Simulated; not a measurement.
# F6CaPb, a composed functional: a self-consistent calculation at fixed positions

Program: an electronic-structure code (development build), plane waves with its own PAW datasets. The cell is strained, with displaced atoms. It was generated, and needn't be a real material.

## Input

Lengths are in Å, energies in eV and positions fractional. Keys for the starting density, mixing and convergence are left out.

```yaml
crystal:
  lattice:
    - [-0.129614, 4.210611, 4.185592]
    - [4.171163, 0.001251, 4.054728]
    - [4.268427, 4.177011, -0.096014]
  atoms:
    - { symbol: F, position: [0.748122, 0.254896, 0.251924] }
    - { symbol: F, position: [0.26287, 0.74954, 0.235874] }
    - { symbol: F, position: [0.247636, 0.75629, 0.737321] }
    - { symbol: F, position: [0.761215, 0.246235, 0.751333] }
    - { symbol: F, position: [0.247098, 0.264386, 0.731822] }
    - { symbol: F, position: [0.745142, 0.754612, 0.255] }
    - { symbol: Ca, position: [0.501438, 0.500023, 0.496695] }
    - { symbol: Pb, position: [0.996947, 0.018423, 0.008811] }
kpoints:
  mp_grid: { grid: [4, 4, 4], shift: [0.0, 0.5, 0.0] }
magnetization:
  spin_polarized: false
scf:
  occupations: { method: gaussian, width: 0.0482 }
  lower_state_search: "off"
hamiltonian:
  pseudopotentials: { kind: paw }
  xc: { exchange: r2scan, correlation: pbe }
basis:
  ecutwfc: 500
```

## Result

- Free energy: -18604.6025 eV per cell, -2325.5753 eV per atom (its zero depends on the PAW datasets)
- Energy extrapolated to zero smearing: -18604.6025 eV per cell
- Valence electrons: 66
- k-points at the start of the run: 32
- Spin: not polarised

Electrons near each atom are the smooth valence density's integral over a sphere (radii in Å: F 0.96, Ca 1.40, Pb 1.40). The spheres may overlap, only waves up to 11 Å⁻¹ are summed, and the values aren't ionic charges.

| Atom | Electrons |
|---|---|
| F 1 | 6.77 |
| F 2 | 6.76 |
| F 3 | 6.72 |
| F 4 | 6.76 |
| F 5 | 6.77 |
| F 6 | 6.75 |
| Ca 7 | 8.99 |
| Pb 8 | 11.97 |

Long-wave Fourier components of the smooth valence density, as its integral over the cell times exp(-iG·r), in electrons:

| h k l | d, Å | Re | Im |
|---|---|---|---|
| 1 0 0 | 4.978 | 2.62 | 0.24 |
| 0 0 1 | 4.926 | 1.79 | -0.70 |
| 1 1 1 | 4.780 | 2.91 | -1.53 |
| 0 1 0 | 4.777 | 2.41 | -1.07 |
| 0 1 1 | 4.280 | 29.0 | -1.00 |
| 1 0 1 | 4.193 | 29.0 | 1.62 |
| 1 1 0 | 4.164 | 28.9 | -1.58 |
| 1 0 -1 | 3.068 | 1.93 | -0.47 |
| 1 -1 0 | 3.006 | 1.89 | 2.32 |
| 1 1 2 | 2.984 | 1.77 | -1.53 |
| 2 1 1 | 2.966 | 1.88 | 0.06 |
| 0 1 -1 | 2.943 | 1.93 | 0.10 |
| 1 2 1 | 2.908 | 1.55 | -1.11 |
| 1 -1 -1 | 2.616 | 0.79 | 1.40 |

This state isn't known to be the ground state.
